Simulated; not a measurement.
# MnHg, r2SCAN: a self-consistent calculation at fixed positions

Program: an electronic-structure code (development build), plane waves with its own PAW datasets. The cell is a known structure type with other elements put in, then strained and with its atoms displaced. It was generated, and needn't be a real material.

## Input

Lengths are in Å, energies in eV and positions fractional. Keys for the starting density, mixing and convergence are left out.

```yaml
crystal:
  lattice:
    - [3.385161, -0.010924, 0.02836]
    - [-0.010924, 3.405326, -0.023578]
    - [0.02836, -0.023578, 3.374627]
  atoms:
    - { symbol: Mn, position: [0.510253, 0.496949, 0.504174] }
    - { symbol: Hg, position: [0.995779, 0.997946, 0.003573] }
kpoints:
  mp_grid: { grid: [5, 5, 5], shift: [0.5, 0.0, 0.5] }
magnetization:
  spin_polarized: false
scf:
  occupations: { method: fermi_dirac, width: 0.0554 }
  lower_state_search: "off"
hamiltonian:
  pseudopotentials: { kind: paw }
  xc: r2scan
basis:
  ecutwfc: 500
```

## Result

- Free energy: -17728.6556 eV per cell, -8864.3278 eV per atom (its zero depends on the PAW datasets)
- Energy extrapolated to zero smearing: -17728.6238 eV per cell
- Valence electrons: 35
- k-points at the start of the run: 63
- Spin: not polarised

Electrons near each atom are the smooth valence density's integral over a sphere (radii in Å: Mn 1.40, Hg 1.40). The spheres may overlap, only waves up to 11 Å⁻¹ are summed, and the values aren't ionic charges.

| Atom | Electrons |
|---|---|
| Mn 1 | 13.99 |
| Hg 2 | 18.61 |

Long-wave Fourier components of the smooth valence density, as its integral over the cell times exp(-iG·r), in electrons:

| h k l | d, Å | Re | Im |
|---|---|---|---|
| 0 1 0 | 3.405 | 2.63 | -0.04 |
| 1 0 0 | 3.385 | 2.62 | 1.08 |
| 0 0 1 | 3.374 | 2.59 | -0.02 |
| 0 1 -1 | 2.413 | 18.9 | 0.76 |
| 1 0 1 | 2.410 | 18.8 | -0.76 |
| 1 -1 0 | 2.408 | 18.8 | -0.60 |
| 1 1 0 | 2.393 | 18.7 | -0.01 |
| 0 1 1 | 2.380 | 18.6 | -0.16 |
| 1 0 -1 | 2.370 | 18.5 | 0.15 |
| 1 -1 1 | 1.980 | 0.22 | 0.75 |
| 1 1 1 | 1.954 | 0.13 | 0.65 |
| 1 1 -1 | 1.950 | 0.09 | 0.60 |
| 1 -1 -1 | 1.940 | 0.09 | 0.68 |
| 0 2 0 | 1.702 | 12.1 | 0.39 |

This state isn't known to be the ground state.
